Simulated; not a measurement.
# SrPt3Al2, a composed functional: a self-consistent calculation at fixed positions

Program: an electronic-structure code (development build), plane waves with its own PAW datasets. The cell is strained, with displaced atoms. It was generated, and needn't be a real material.

## Input

Lengths are in Å, energies in eV and positions fractional. Keys for the starting density, mixing and convergence are left out.

```yaml
crystal:
  lattice:
    - [5.805494, -0.01576, 0.049586]
    - [-2.916396, 5.007862, -0.009351]
    - [0.034096, 0.012261, 3.937396]
  atoms:
    - { symbol: Sr, position: [0.992087, 0.984242, 0.976829] }
    - { symbol: Pt, position: [0.473423, 0.009457, 0.456522] }
    - { symbol: Pt, position: [0.496019, 0.497697, 0.460382] }
    - { symbol: Pt, position: [0.962868, 0.488678, 0.506348] }
    - { symbol: Al, position: [0.669537, 0.337679, 0.090819] }
    - { symbol: Al, position: [0.322765, 0.648626, 0.017607] }
kpoints:
  mp_grid: { grid: [4, 4, 5], shift: [0.5, 0.5, 0.5] }
magnetization:
  spin_polarized: false
scf:
  occupations: { method: fermi_dirac, width: 0.0161 }
  lower_state_search: "off"
hamiltonian:
  pseudopotentials: { kind: paw }
  xc: { exchange: rpbe, correlation: vwn5 }
basis:
  ecutwfc: 420
```

## Result

- Free energy: -42593.0644 eV per cell, -7098.8441 eV per atom (its zero depends on the PAW datasets)
- Energy extrapolated to zero smearing: -42593.0631 eV per cell
- Valence electrons: 70
- k-points at the start of the run: 40
- Spin: not polarised

Electrons near each atom are the smooth valence density's integral over a sphere (radii in Å: Sr 1.40, Pt 1.40, Al 1.40). The spheres may overlap, only waves up to 11 Å⁻¹ are summed, and the values aren't ionic charges.

| Atom | Electrons |
|---|---|
| Sr 1 | 8.06 |
| Pt 2 | 17.20 |
| Pt 3 | 17.24 |
| Pt 4 | 17.20 |
| Al 5 | 3.29 |
| Al 6 | 2.37 |

Long-wave Fourier components of the smooth valence density, as its integral over the cell times exp(-iG·r), in electrons:

| h k l | d, Å | Re | Im |
|---|---|---|---|
| 1 -1 0 | 5.032 | -8.80 | -5.97 |
| 1 0 0 | 5.008 | -9.52 | 0.93 |
| 0 1 0 | 5.000 | -9.66 | -1.54 |
| 0 0 1 | 3.937 | -31.0 | -6.42 |
| 1 0 1 | 3.123 | 14.5 | 6.86 |
| 1 -1 1 | 3.119 | 14.2 | 4.69 |
| 0 1 1 | 3.103 | 14.9 | 2.39 |
| 0 1 -1 | 3.084 | 15.8 | 1.88 |
| 1 -1 -1 | 3.083 | 15.7 | 3.29 |
| 1 0 -1 | 3.068 | 15.2 | -7.55 |
| 2 -1 0 | 2.902 | -5.36 | -0.46 |
| 1 -2 0 | 2.897 | -5.06 | -2.74 |
| 1 1 0 | 2.884 | -4.90 | -3.19 |
| 2 -2 0 | 2.516 | 29.1 | 6.69 |

This state isn't known to be the ground state.
